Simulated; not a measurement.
# GdNi3B, HSE06: a self-consistent calculation at fixed positions

Program: an electronic-structure code (development build), plane waves with its own PAW datasets. The cell is a known structure type with other elements put in, at an estimated volume. It was generated, and needn't be a real material.

## Input

Lengths are in Å, energies in eV and positions fractional. Keys for the starting density, mixing and convergence are left out.

```yaml
crystal:
  lattice:
    - [3.914404, 0.0, 0.0]
    - [0.0, 3.914404, 0.0]
    - [0.0, 0.0, 3.914404]
  atoms:
    - { symbol: Gd, position: [0.0, 0.0, 0.0] }
    - { symbol: Ni, position: [0.0, 0.5, 0.5] }
    - { symbol: Ni, position: [0.5, 0.0, 0.5] }
    - { symbol: Ni, position: [0.5, 0.5, 0.0] }
    - { symbol: B, position: [0.5, 0.5, 0.5] }
kpoints:
  mp_grid: { grid: [3, 3, 3], shift: [0, 0, 0] }
magnetization:
  spin_polarized: false
scf:
  occupations: { method: fermi_dirac, width: 0.0129 }
hamiltonian:
  pseudopotentials: { kind: paw }
  xc: hse06
basis:
  ecutwfc: 420
```

## Result

The hybrid ran on the mesh above. Its free energy and density were then corrected to a 5×5×5 mesh, by adding the change that a PBE run showed between the two meshes.

- Free energy: -26995.1431 eV per cell, -5399.0286 eV per atom (its zero depends on the PAW datasets)
- Valence electrons: 75
- Spin: not polarised

Electrons near each atom are the smooth valence density's integral over a sphere (radii in Å: Gd 1.40, Ni 1.38, B 1.15). The spheres may overlap, only waves up to 11 Å⁻¹ are summed, and the values aren't ionic charges.

| Atom | Electrons |
|---|---|
| Gd 1 | 16.14 |
| Ni 2 | 18.15 |
| Ni 3 | 18.15 |
| Ni 4 | 18.15 |
| B 5 | 3.37 |

Long-wave Fourier components of the smooth valence density, as its integral over the cell times exp(-iG·r), in electrons:

| h k l | d, Å | Re | Im |
|---|---|---|---|
| 0 0 1 | 3.914 | -4.25 | 0.00 |
| 0 1 0 | 3.914 | -4.25 | 0.00 |
| 1 0 0 | 3.914 | -4.25 | 0.00 |
| 0 1 1 | 2.768 | -2.06 | 0.00 |
| 0 1 -1 | 2.768 | -2.06 | 0.00 |
| 1 0 1 | 2.768 | -2.06 | 0.00 |
| 1 0 -1 | 2.768 | -2.06 | 0.00 |
| 1 1 0 | 2.768 | -2.06 | 0.00 |
| 1 -1 0 | 2.768 | -2.06 | 0.00 |
| 1 1 1 | 2.260 | 41.8 | 0.00 |
| 1 1 -1 | 2.260 | 41.9 | 0.00 |
| 1 -1 1 | 2.260 | 41.9 | 0.00 |
| 1 -1 -1 | 2.260 | 41.9 | 0.00 |
| 0 0 2 | 1.957 | 37.8 | 0.00 |

This state isn't known to be the ground state.
